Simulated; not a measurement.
# SnCsCl3, HSE06: a self-consistent calculation at fixed positions

Program: an electronic-structure code (development build), plane waves with its own PAW datasets. The cell is strained, with displaced atoms. It was generated, and needn't be a real material.

## Input

Lengths are in Å, energies in eV and positions fractional. Keys for the starting density, mixing and convergence are left out.

```yaml
crystal:
  lattice:
    - [5.666169, -0.020836, -0.175483]
    - [-0.020836, 5.533163, -0.064136]
    - [-0.175483, -0.064136, 5.511814]
  atoms:
    - { symbol: Sn, position: [0.548891, 0.469654, 0.495345] }
    - { symbol: Cs, position: [0.050678, 0.998299, 0.035629] }
    - { symbol: Cl, position: [0.501603, 0.51162, 0.949787] }
    - { symbol: Cl, position: [0.043261, 0.556665, 0.481093] }
    - { symbol: Cl, position: [0.472934, 0.963359, 0.504887] }
kpoints:
  mp_grid: { grid: [2, 2, 2], shift: [0, 0, 0] }
magnetization:
  spin_polarized: false
scf:
  occupations: { method: fermi_dirac }
hamiltonian:
  pseudopotentials: { kind: paw }
  xc: hse06
basis:
  ecutwfc: 420
```

## Result

The hybrid ran on the mesh above. Its free energy and density were then corrected to a 3×3×3 mesh, by adding the change that a PBE run showed between the two meshes.

- Free energy: -14951.5603 eV per cell, -2990.3121 eV per atom (its zero depends on the PAW datasets)
- Valence electrons: 44
- k-points at the start of the run: 8
- Spin: not polarised

Electrons near each atom are the smooth valence density's integral over a sphere (radii in Å: Sn 1.40, Cs 1.40, Cl 1.28). The spheres may overlap, only waves up to 11 Å⁻¹ are summed, and the values aren't ionic charges.

| Atom | Electrons |
|---|---|
| Sn 1 | 11.95 |
| Cs 2 | 6.68 |
| Cl 3 | 6.24 |
| Cl 4 | 6.22 |
| Cl 5 | 6.22 |

Long-wave Fourier components of the smooth valence density, as the integral over the cell of the density times exp(-iG·r), in electrons:

| h k l | d, Å | Re | Im |
|---|---|---|---|
| 1 0 0 | 5.658 | -11.0 | -1.04 |
| 0 1 0 | 5.532 | -10.6 | 1.72 |
| 0 0 1 | 5.503 | -11.4 | -0.45 |
| 1 0 -1 | 4.075 | 9.65 | 0.68 |
| 1 -1 0 | 3.972 | 8.11 | -6.04 |
| 0 1 -1 | 3.948 | 9.29 | 1.00 |
| 1 1 0 | 3.938 | 10.5 | -1.95 |
| 0 1 1 | 3.856 | 9.11 | -1.96 |
| 1 0 1 | 3.826 | 8.56 | -4.95 |
| 1 1 -1 | 3.299 | 5.27 | -1.64 |
| 1 -1 -1 | 3.263 | 7.83 | 2.75 |
| 1 -1 1 | 3.180 | 6.40 | 3.93 |
| 1 1 1 | 3.115 | 4.82 | -0.55 |
| 2 0 0 | 2.829 | 17.5 | -6.74 |

This state isn't known to be the ground state.
